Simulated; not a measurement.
# KFeAu2O8, r2SCAN: a self-consistent calculation at fixed positions

Program: an electronic-structure code (development build), plane waves with its own PAW datasets. The cell is a crystal's, with a point defect. It was generated, and needn't be a real material.

## Input

Lengths are in Å, energies in eV and positions fractional. Keys for the starting density, mixing and convergence are left out.

```yaml
crystal:
  lattice:
    - [4.139575, 2.68531, 0.040255]
    - [4.118063, -2.65267, -0.029523]
    - [0.297151, -0.091005, -6.707457]
  atoms:
    - { symbol: K, position: [0.01135, 0.982113, 0.494814] }
    - { symbol: Fe, position: [0.004994, 0.008488, 0.000534] }
    - { symbol: Au, position: [0.355747, 0.377601, 0.774339] }
    - { symbol: Au, position: [0.625352, 0.6345, 0.210679] }
    - { symbol: O, position: [0.226696, 0.229563, 0.947674] }
    - { symbol: O, position: [0.749226, 0.766838, 0.041726] }
    - { symbol: O, position: [0.28644, 0.270082, 0.580909] }
    - { symbol: O, position: [0.69538, 0.745814, 0.435322] }
    - { symbol: O, position: [0.71856, 0.250469, 0.805351] }
    - { symbol: O, position: [0.758475, 0.267716, 0.206726] }
    - { symbol: O, position: [0.279846, 0.768134, 0.200481] }
    - { symbol: O, position: [0.222154, 0.727488, 0.791904] }
kpoints:
  mp_grid: { grid: [4, 4, 3], shift: [0.0, 0.5, 0.5] }
magnetization:
  spin_polarized: false
scf:
  occupations: { method: fermi_dirac }
  lower_state_search: "off"
hamiltonian:
  pseudopotentials: { kind: paw }
  xc: r2scan
total_charge: -1
basis:
  ecutwfc: 500
```

## Result

- Free energy: -36851.2806 eV per cell, -3070.9400 eV per atom (its zero depends on the PAW datasets)
- Energy extrapolated to zero smearing: -36851.1571 eV per cell
- Valence electrons: 112
- k-points at the start of the run: 24
- Spin: not polarised

Electrons near each atom are the smooth valence density's integral over a sphere (radii in Å: K 1.40, Fe 1.40, Au 1.40, O 0.95). The spheres may overlap, only waves up to 11 Å⁻¹ are summed, and the values aren't ionic charges.

| Atom | Electrons |
|---|---|
| K 1 | 8.13 |
| Fe 2 | 16.76 |
| Au 3 | 22.27 |
| Au 4 | 21.95 |
| O 5 | 6.18 |
| O 6 | 6.32 |
| O 7 | 6.28 |
| O 8 | 5.85 |
| O 9 | 6.05 |
| O 10 | 6.06 |
| O 11 | 6.28 |
| O 12 | 6.22 |

Long-wave Fourier components of the smooth valence density, as its integral over the cell times exp(-iG·r), in electrons:

| h k l | d, Å | Re | Im |
|---|---|---|---|
| 0 0 1 | 6.706 | 20.9 | 0.84 |
| 1 0 0 | 4.500 | -2.25 | -1.99 |
| 0 1 0 | 4.462 | -0.34 | 0.80 |
| 1 1 0 | 4.125 | 17.2 | -1.70 |
| 0 1 1 | 3.796 | 30.7 | -2.86 |
| 1 0 1 | 3.738 | 32.8 | 2.67 |
| 1 0 -1 | 3.735 | -20.8 | -0.70 |
| 0 1 -1 | 3.639 | -20.9 | 1.23 |
| 1 1 1 | 3.583 | -19.8 | -4.61 |
| 1 1 -1 | 3.448 | 40.6 | -1.45 |
| 0 0 2 | 3.353 | -7.00 | -1.68 |
| 0 1 2 | 2.741 | 34.4 | 2.24 |
| 1 0 2 | 2.690 | 30.3 | 3.86 |
| 1 0 -2 | 2.687 | 23.7 | -0.44 |

This state isn't known to be the ground state.
